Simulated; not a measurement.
# Co2I4Ru, a composed functional: a self-consistent calculation at fixed positions

Program: an electronic-structure code (development build), plane waves with its own PAW datasets. The cell is a crystal's, with a point defect. It was generated, and needn't be a real material.

## Input

Lengths are in Å, energies in eV and positions fractional. Keys for the starting density, mixing and convergence are left out.

```yaml
crystal:
  lattice:
    - [6.171653, 3.624795, 0.015508]
    - [-2.053593, 3.618517, -0.036315]
    - [2.102543, 3.57636, 7.030444]
  atoms:
    - { symbol: Co, position: [0.972471, 0.002847, 0.024062] }
    - { symbol: Co, position: [0.485037, 0.565585, 0.992964] }
    - { symbol: I, position: [0.022063, 0.285069, 0.302744] }
    - { symbol: I, position: [0.569192, 0.878656, 0.259937] }
    - { symbol: I, position: [0.484425, 0.12679, 0.750849] }
    - { symbol: I, position: [0.962073, 0.563719, 0.793657] }
    - { symbol: Ru, position: [0.208176, 0.144792, 0.508587] }
kpoints:
  mp_grid: { grid: [3, 5, 3], shift: [0.0, 0.5, 0.0] }
magnetization:
  spin_polarized: false
scf:
  occupations: { method: fermi_dirac }
  lower_state_search: "off"
hamiltonian:
  pseudopotentials: { kind: paw }
  xc: { exchange: r2scan, correlation: pbe }
basis:
  ecutwfc: 500
```

## Result

- Free energy: -46256.5139 eV per cell, -6608.0734 eV per atom (its zero depends on the PAW datasets)
- Energy extrapolated to zero smearing: -46256.3165 eV per cell
- Valence electrons: 118
- k-points at the start of the run: 23
- Spin: not polarised

Electrons near each atom are the smooth valence density's integral over a sphere (radii in Å: Co 1.39, I 1.40, Ru 1.40). The spheres may overlap, only waves up to 11 Å⁻¹ are summed, and the values aren't ionic charges.

| Atom | Electrons |
|---|---|
| Co 1 | 16.10 |
| Co 2 | 15.90 |
| I 3 | 15.11 |
| I 4 | 15.07 |
| I 5 | 15.06 |
| I 6 | 15.07 |
| Ru 7 | 14.81 |

Long-wave Fourier components of the smooth valence density, as its integral over the cell times exp(-iG·r), in electrons:

| h k l | d, Å | Re | Im |
|---|---|---|---|
| 0 0 1 | 7.040 | 15.5 | -0.64 |
| 1 0 1 | 6.391 | -0.55 | 11.8 |
| 1 0 0 | 6.368 | 4.39 | -6.14 |
| 0 1 0 | 4.008 | 12.1 | -11.5 |
| 0 1 1 | 3.970 | -7.34 | 8.32 |
| 1 0 2 | 3.933 | 4.45 | -8.84 |
| 1 0 -1 | 3.917 | -6.43 | 17.1 |
| 1 1 1 | 3.620 | 9.38 | 4.14 |
| 2 0 1 | 3.578 | 15.9 | 17.2 |
| 1 -1 0 | 3.573 | 13.7 | 11.3 |
| 0 0 2 | 3.520 | -4.24 | 10.6 |
| 1 1 0 | 3.236 | -13.7 | -15.2 |
| 1 -1 1 | 3.209 | 47.2 | -4.13 |
| 1 1 2 | 3.203 | 54.1 | -18.5 |

This state isn't known to be the ground state.
